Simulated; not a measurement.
# YPd2Sn, a composed functional: a self-consistent calculation at fixed positions

Program: an electronic-structure code (development build), plane waves with its own PAW datasets. The cell is strained, with displaced atoms. It was generated, and needn't be a real material.

## Input

Lengths are in Å, energies in eV and positions fractional. Keys for the starting density, mixing and convergence are left out.

```yaml
crystal:
  lattice:
    - [0.083954, 3.403779, 3.245937]
    - [3.50108, -0.028726, 3.358616]
    - [3.405651, 3.42103, 0.066703]
  atoms:
    - { symbol: "Y", position: [0.551631, 0.450709, 0.480306] }
    - { symbol: Pd, position: [0.332559, 0.265082, 0.248352] }
    - { symbol: Pd, position: [0.737059, 0.782557, 0.744867] }
    - { symbol: Sn, position: [0.970085, 0.997074, 0.018241] }
kpoints:
  mp_grid: { grid: [3, 3, 3], shift: [0, 0, 0] }
magnetization:
  spin_polarized: false
scf:
  occupations: { method: fermi_dirac }
hamiltonian:
  pseudopotentials: { kind: paw }
  xc: { exchange: pbesol, correlation: pbesol, exx: { coeff: 0.304 } }
basis:
  ecutwfc: 420
```

## Result

The hybrid ran on the mesh above. Its free energy and density were then corrected to a 5×5×5 mesh, by adding the change that a PBEsol run showed between the two meshes.

- Free energy: -23662.5373 eV per cell, -5915.6343 eV per atom (its zero depends on the PAW datasets)
- Valence electrons: 61
- k-points at the start of the run: 14
- Spin: not polarised

Electrons near each atom are the smooth valence density's integral over a sphere (radii in Å: Y 1.40, Pd 1.40, Sn 1.40). The spheres may overlap, only waves up to 11 Å⁻¹ are summed, and the values aren't ionic charges.

| Atom | Electrons |
|---|---|
| Y 1 | 8.99 |
| Pd 2 | 17.55 |
| Pd 3 | 17.44 |
| Sn 4 | 12.43 |

Long-wave Fourier components of the smooth valence density, as the integral over the cell of the density times exp(-iG·r), in electrons:

| h k l | d, Å | Re | Im |
|---|---|---|---|
| 0 1 0 | 3.980 | 5.03 | -2.14 |
| 1 1 1 | 3.935 | 9.80 | -2.27 |
| 0 0 1 | 3.829 | 2.83 | -1.94 |
| 1 0 0 | 3.802 | -4.62 | 5.70 |
| 1 0 1 | 3.426 | -9.09 | 4.31 |
| 0 1 1 | 3.408 | -11.0 | 4.96 |
| 1 1 0 | 3.265 | -8.29 | 10.5 |
| 1 2 1 | 2.424 | 26.5 | -6.65 |
| 1 -1 0 | 2.420 | 27.4 | -2.48 |
| 1 1 2 | 2.413 | 27.6 | -5.14 |
| 0 1 -1 | 2.380 | 28.5 | -1.63 |
| 2 1 1 | 2.348 | 22.9 | -7.45 |
| 1 0 -1 | 2.297 | 25.8 | -3.85 |
| 0 2 1 | 2.084 | 1.70 | -2.08 |

This state isn't known to be the ground state.
